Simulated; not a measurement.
# Ga7AuLi2, PBE: a self-consistent calculation at fixed positions

Program: an electronic-structure code (development build), plane waves with its own PAW datasets. The cell is a stack of two films. It was generated, and needn't be a real material.

## Input

Lengths are in Å, energies in eV and positions fractional. Keys for the starting density, mixing and convergence are left out.

```yaml
crystal:
  lattice:
    - [4.160988, -0.002287, 0.008633]
    - [0.467353, 4.192748, -0.008386]
    - [0.018647, -0.020437, 9.238391]
  atoms:
    - { symbol: Ga, position: [0.239963, 0.501666, 0.090586] }
    - { symbol: Ga, position: [0.687413, 0.624141, 0.283197] }
    - { symbol: Ga, position: [0.08555, 0.737197, 0.487492] }
    - { symbol: Ga, position: [0.825849, 0.066737, 0.124967] }
    - { symbol: Ga, position: [0.279365, 0.20248, 0.347494] }
    - { symbol: Ga, position: [0.692262, 0.316644, 0.566389] }
    - { symbol: Ga, position: [0.206716, 0.524251, 0.7404] }
    - { symbol: Au, position: [0.144312, 0.047499, 0.928668] }
    - { symbol: Li, position: [0.691069, 0.031679, 0.723115] }
    - { symbol: Li, position: [0.660084, 0.496102, 0.901652] }
kpoints:
  mp_grid: { grid: [4, 4, 2], shift: [0.5, 0.5, 0.0] }
magnetization:
  spin_polarized: false
scf:
  occupations: { method: cold, width: 0.0338 }
  lower_state_search: "off"
hamiltonian:
  pseudopotentials: { kind: paw }
  xc: pbe
basis:
  ecutwfc: 420
```

## Result

- Free energy: -40038.7961 eV per cell, -4003.8796 eV per atom (its zero depends on the PAW datasets)
- Energy extrapolated to zero smearing: -40038.7962 eV per cell
- Valence electrons: 116
- k-points at the start of the run: 16
- Spin: not polarised

Electrons near each atom are the smooth valence density's integral over a sphere (radii in Å: Ga 1.40, Au 1.40, Li 1.40). The spheres may overlap, only waves up to 11 Å⁻¹ are summed, and the values aren't ionic charges.

| Atom | Electrons |
|---|---|
| Ga 1 | 12.21 |
| Ga 2 | 12.13 |
| Ga 3 | 12.18 |
| Ga 4 | 12.36 |
| Ga 5 | 12.11 |
| Ga 6 | 12.13 |
| Ga 7 | 12.09 |
| Au 8 | 18.11 |
| Li 9 | 3.41 |
| Li 10 | 2.99 |

Long-wave Fourier components of the smooth valence density, as its integral over the cell times exp(-iG·r), in electrons:

| h k l | d, Å | Re | Im |
|---|---|---|---|
| 0 0 1 | 9.238 | 3.07 | -9.09 |
| 0 0 2 | 4.619 | 6.28 | -0.45 |
| 0 1 0 | 4.193 | -6.87 | -9.20 |
| 1 0 0 | 4.136 | 14.6 | -15.0 |
| 0 1 -1 | 3.825 | 11.4 | -2.58 |
| 0 1 1 | 3.812 | 14.3 | -5.64 |
| 1 0 1 | 3.781 | 16.2 | -5.39 |
| 1 0 -1 | 3.768 | -2.12 | -14.5 |
| 1 1 0 | 3.122 | 11.4 | 11.5 |
| 0 1 -2 | 3.111 | 14.8 | -12.9 |
| 0 1 2 | 3.098 | 9.00 | 7.40 |
| 1 0 2 | 3.088 | 29.6 | -5.01 |
| 0 0 3 | 3.079 | -0.54 | -1.18 |
| 1 0 -2 | 3.074 | -5.24 | -6.31 |

This state isn't known to be the ground state.
